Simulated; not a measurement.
# YN, a composed functional: a self-consistent calculation at fixed positions

Program: an electronic-structure code (development build), plane waves with its own PAW datasets. The cell is a known structure type with other elements put in, at an estimated volume. It was generated, and needn't be a real material.

## Input

Lengths are in Å, energies in eV and positions fractional. Keys for the starting density, mixing and convergence are left out.

```yaml
crystal:
  lattice:
    - [0.0, 2.392491, 2.392491]
    - [2.392491, 0.0, 2.392491]
    - [2.392491, 2.392491, 0.0]
  atoms:
    - { symbol: "Y", position: [0.0, 0.0, 0.0] }
    - { symbol: "N", position: [0.5, 0.5, 0.5] }
kpoints:
  mp_grid: { grid: [6, 6, 6], shift: [0.0, 0.0, 0.0] }
magnetization:
  spin_polarized: false
scf:
  occupations: { method: fermi_dirac }
  lower_state_search: "off"
hamiltonian:
  pseudopotentials: { kind: paw }
  xc: { exchange: r2scan, correlation: pbesol }
basis:
  ecutwfc: 500
```

## Result

- Free energy: -4256.5787 eV per cell, -2128.2894 eV per atom (its zero depends on the PAW datasets)
- Energy extrapolated to zero smearing: -4256.5783 eV per cell
- Valence electrons: 16
- k-points at the start of the run: 16
- Spin: not polarised

Electrons near each atom are the smooth valence density's integral over a sphere (radii in Å: Y 1.40, N 1.02). The spheres may overlap, only waves up to 11 Å⁻¹ are summed, and the values aren't ionic charges.

| Atom | Electrons |
|---|---|
| Y 1 | 9.12 |
| N 2 | 4.98 |

Long-wave Fourier components of the smooth valence density, as its integral over the cell times exp(-iG·r), in electrons:

| h k l | d, Å | Re | Im |
|---|---|---|---|
| 0 0 1 | 2.763 | 1.48 | 0.00 |
| 0 1 0 | 2.763 | 1.48 | 0.00 |
| 1 0 0 | 2.763 | 1.48 | 0.00 |
| 1 1 1 | 2.763 | 1.48 | 0.00 |
| 0 1 1 | 2.393 | 6.79 | 0.00 |
| 1 0 1 | 2.393 | 6.79 | 0.00 |
| 1 1 0 | 2.393 | 6.79 | 0.00 |
| 0 1 -1 | 1.692 | 3.26 | 0.00 |
| 1 0 -1 | 1.692 | 3.26 | 0.00 |
| 1 1 2 | 1.692 | 3.26 | 0.00 |
| 1 -1 0 | 1.692 | 3.26 | 0.00 |
| 1 2 1 | 1.692 | 3.26 | 0.00 |
| 2 1 1 | 1.692 | 3.26 | 0.00 |
| 0 1 2 | 1.443 | 0.23 | 0.00 |

This state isn't known to be the ground state.
